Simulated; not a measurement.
# S8Tl6Ta2, r2SCAN: a self-consistent calculation at fixed positions

Program: an electronic-structure code (development build), plane waves with its own PAW datasets. The cell is a slab in vacuum. It was generated, and needn't be a real material.

## Input

Lengths are in Å, energies in eV and positions fractional. Keys for the starting density, mixing and convergence are left out.

```yaml
crystal:
  lattice:
    - [6.77783, 0.0, 0.0]
    - [2.389329, 6.173246, 0.0]
    - [0.0, 0.0, 26.50491894]
  atoms:
    - { symbol: S, position: [0.821203, 0.534282, 0.45706235] }
    - { symbol: S, position: [0.323163, 0.031209, 0.66391801] }
    - { symbol: S, position: [0.271792, 0.746244, 0.38528572] }
    - { symbol: S, position: [0.793523, 0.208346, 0.59550981] }
    - { symbol: S, position: [0.458642, 0.217626, 0.45735622] }
    - { symbol: S, position: [0.976257, 0.681888, 0.67328751] }
    - { symbol: S, position: [0.768162, 0.23285, 0.32310259] }
    - { symbol: S, position: [0.277466, 0.729021, 0.53981069] }
    - { symbol: Tl, position: [0.687934, 0.816557, 0.34814487] }
    - { symbol: Tl, position: [0.216624, 0.301416, 0.56413539] }
    - { symbol: Tl, position: [0.157636, 0.312642, 0.35603897] }
    - { symbol: Tl, position: [0.728697, 0.769751, 0.56454695] }
    - { symbol: Tl, position: [0.937324, 0.045223, 0.45123973] }
    - { symbol: Tl, position: [0.495473, 0.531352, 0.67689741] }
    - { symbol: Ta, position: [0.445376, 0.560161, 0.4580624] }
    - { symbol: Ta, position: [0.986424, 0.999584, 0.67034278] }
kpoints:
  mp_grid: { grid: [3, 3, 1], shift: [0.5, 0.5, 0.0] }
magnetization:
  spin_polarized: false
scf:
  occupations: { method: fermi_dirac }
hamiltonian:
  pseudopotentials: { kind: paw }
  xc: r2scan
basis:
  ecutwfc: 500
efield:
  axis: 3
  dipole_correction: true
```

## Result

- Free energy: -95892.4762 eV per cell, -5993.2798 eV per atom (its zero depends on the PAW datasets)
- Energy extrapolated to zero smearing: -95892.3292 eV per cell
- Valence electrons: 152
- k-points at the start of the run: 5
- Spin: not polarised

Electrons near each atom are the smooth valence density's integral over a sphere (radii in Å: S 1.32, Tl 1.40, Ta 1.40). The spheres may overlap, only waves up to 11 Å⁻¹ are summed, and the values aren't ionic charges.

| Atom | Electrons |
|---|---|
| S 1 | 5.22 |
| S 2 | 5.26 |
| S 3 | 5.30 |
| S 4 | 5.20 |
| S 5 | 5.39 |
| S 6 | 5.49 |
| S 7 | 5.00 |
| S 8 | 5.21 |
| Tl 9 | 11.11 |
| Tl 10 | 11.14 |
| Tl 11 | 11.12 |
| Tl 12 | 11.14 |
| Tl 13 | 11.17 |
| Tl 14 | 11.12 |
| Ta 15 | 11.12 |
| Ta 16 | 11.20 |

Long-wave Fourier components of the smooth valence density, as its integral over the cell times exp(-iG·r), in electrons:

| h k l | d, Å | Re | Im |
|---|---|---|---|
| 0 0 1 | 26.505 | -111 | 7.82 |
| 0 0 2 | 13.252 | 25.2 | -2.89 |
| 0 0 3 | 8.835 | 30.8 | -9.48 |
| 0 0 4 | 6.626 | -25.1 | 13.0 |
| 1 0 0 | 6.321 | 2.89 | 1.74 |
| 0 1 0 | 6.173 | -1.28 | 3.17 |
| 1 0 1 | 6.149 | 3.88 | 1.87 |
| 1 0 -1 | 6.149 | -5.57 | -1.80 |
| 0 1 1 | 6.012 | -3.10 | -0.31 |
| 0 1 -1 | 6.012 | 8.58 | -3.76 |
| 1 0 2 | 5.705 | -6.21 | -5.54 |
| 1 0 -2 | 5.705 | -1.02 | -0.13 |
| 0 1 2 | 5.596 | -1.95 | -3.11 |
| 0 1 -2 | 5.596 | -9.82 | 2.90 |

This state isn't known to be the ground state.
